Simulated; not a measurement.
# Y3YbV4O16, a composed functional: a self-consistent calculation at fixed positions

Program: an electronic-structure code (development build), plane waves with its own PAW datasets. The cell is a crystal's, with a point defect. It was generated, and needn't be a real material.

## Input

Lengths are in Å, energies in eV and positions fractional. Keys for the starting density, mixing and convergence are left out.

```yaml
crystal:
  lattice:
    - [-7.309769, -0.120624, 6.462469]
    - [3.545207, -3.564271, 3.175346]
    - [3.67601, 3.705254, 3.18687]
  atoms:
    - { symbol: "Y", position: [0.072712, 0.315957, 0.816231] }
    - { symbol: "Y", position: [0.564426, 0.801292, 0.321485] }
    - { symbol: "Y", position: [0.440726, 0.202874, 0.678527] }
    - { symbol: Yb, position: [0.943662, 0.687772, 0.206615] }
    - { symbol: V, position: [0.188534, 0.940243, 0.434243] }
    - { symbol: V, position: [0.688135, 0.44146, 0.939792] }
    - { symbol: V, position: [0.314244, 0.559079, 0.066546] }
    - { symbol: V, position: [0.810913, 0.046351, 0.558447] }
    - { symbol: O, position: [0.103693, 0.653895, 0.530628] }
    - { symbol: O, position: [0.598698, 0.160641, 0.033583] }
    - { symbol: O, position: [0.322134, 0.37914, 0.882915] }
    - { symbol: O, position: [0.816364, 0.874076, 0.385034] }
    - { symbol: O, position: [0.096134, 0.032398, 0.169402] }
    - { symbol: O, position: [0.604965, 0.52378, 0.678706] }
    - { symbol: O, position: [0.12075, 0.583295, 0.057686] }
    - { symbol: O, position: [0.61801, 0.065754, 0.574935] }
    - { symbol: O, position: [0.401089, 0.835673, 0.969439] }
    - { symbol: O, position: [0.897662, 0.333551, 0.4529] }
    - { symbol: O, position: [0.374039, 0.926216, 0.43434] }
    - { symbol: O, position: [0.872659, 0.416917, 0.945525] }
    - { symbol: O, position: [0.392533, 0.45186, 0.340246] }
    - { symbol: O, position: [0.898555, 0.961926, 0.85124] }
    - { symbol: O, position: [0.184217, 0.112713, 0.613171] }
    - { symbol: O, position: [0.684331, 0.622552, 0.11024] }
kpoints:
  mp_grid: { grid: [2, 3, 3], shift: [0.5, 0.0, 0.0] }
magnetization:
  spin_polarized: false
scf:
  occupations: { method: fermi_dirac }
  lower_state_search: "off"
hamiltonian:
  pseudopotentials: { kind: paw }
  xc: { exchange: { rpw86: 0.77, pbe: 0.23 }, correlation: lda }
basis:
  ecutwfc: 420
```

## Result

- Free energy: -46821.1437 eV per cell, -1950.8810 eV per atom (its zero depends on the PAW datasets)
- Energy extrapolated to zero smearing: -46820.9700 eV per cell
- Valence electrons: 205
- k-points at the start of the run: 9
- Spin: not polarised

Electrons near each atom are the smooth valence density's integral over a sphere (radii in Å: Y 1.40, Yb 1.40, V 1.40, O 0.95). The spheres may overlap, only waves up to 11 Å⁻¹ are summed, and the values aren't ionic charges.

| Atom | Electrons |
|---|---|
| Y 1 | 8.77 |
| Y 2 | 8.77 |
| Y 3 | 8.89 |
| Yb 4 | 21.96 |
| V 5 | 14.16 |
| V 6 | 14.42 |
| V 7 | 13.89 |
| V 8 | 13.69 |
| O 9 | 5.72 |
| O 10 | 5.70 |
| O 11 | 5.74 |
| O 12 | 5.79 |
| O 13 | 5.74 |
| O 14 | 5.81 |
| O 15 | 5.66 |
| O 16 | 5.67 |
| O 17 | 5.69 |
| O 18 | 5.67 |
| O 19 | 5.70 |
| O 20 | 5.66 |
| O 21 | 5.76 |
| O 22 | 5.64 |
| O 23 | 5.76 |
| O 24 | 5.77 |

Long-wave Fourier components of the smooth valence density, as its integral over the cell times exp(-iG·r), in electrons:

| h k l | d, Å | Re | Im |
|---|---|---|---|
| 1 0 0 | 9.680 | 11.5 | 4.02 |
| 0 0 1 | 5.857 | 2.88 | -13.7 |
| 0 1 0 | 5.710 | -5.50 | 12.3 |
| 1 0 -1 | 5.231 | -0.15 | 15.8 |
| 1 -1 0 | 5.046 | 1.16 | -13.4 |
| 2 0 0 | 4.840 | 0.04 | 7.16 |
| 1 0 1 | 4.816 | -2.12 | -11.4 |
| 1 1 0 | 4.799 | 0.61 | 11.1 |
| 0 1 1 | 4.774 | -0.67 | 6.04 |
| 1 -1 -1 | 4.508 | 11.1 | -3.85 |
| 1 1 1 | 4.085 | 7.33 | 8.32 |
| 2 0 -1 | 3.914 | -7.20 | 10.8 |
| 2 -1 0 | 3.801 | 2.99 | -10.5 |
| 0 1 -1 | 3.633 | -85.0 | -1.83 |

This state isn't known to be the ground state.
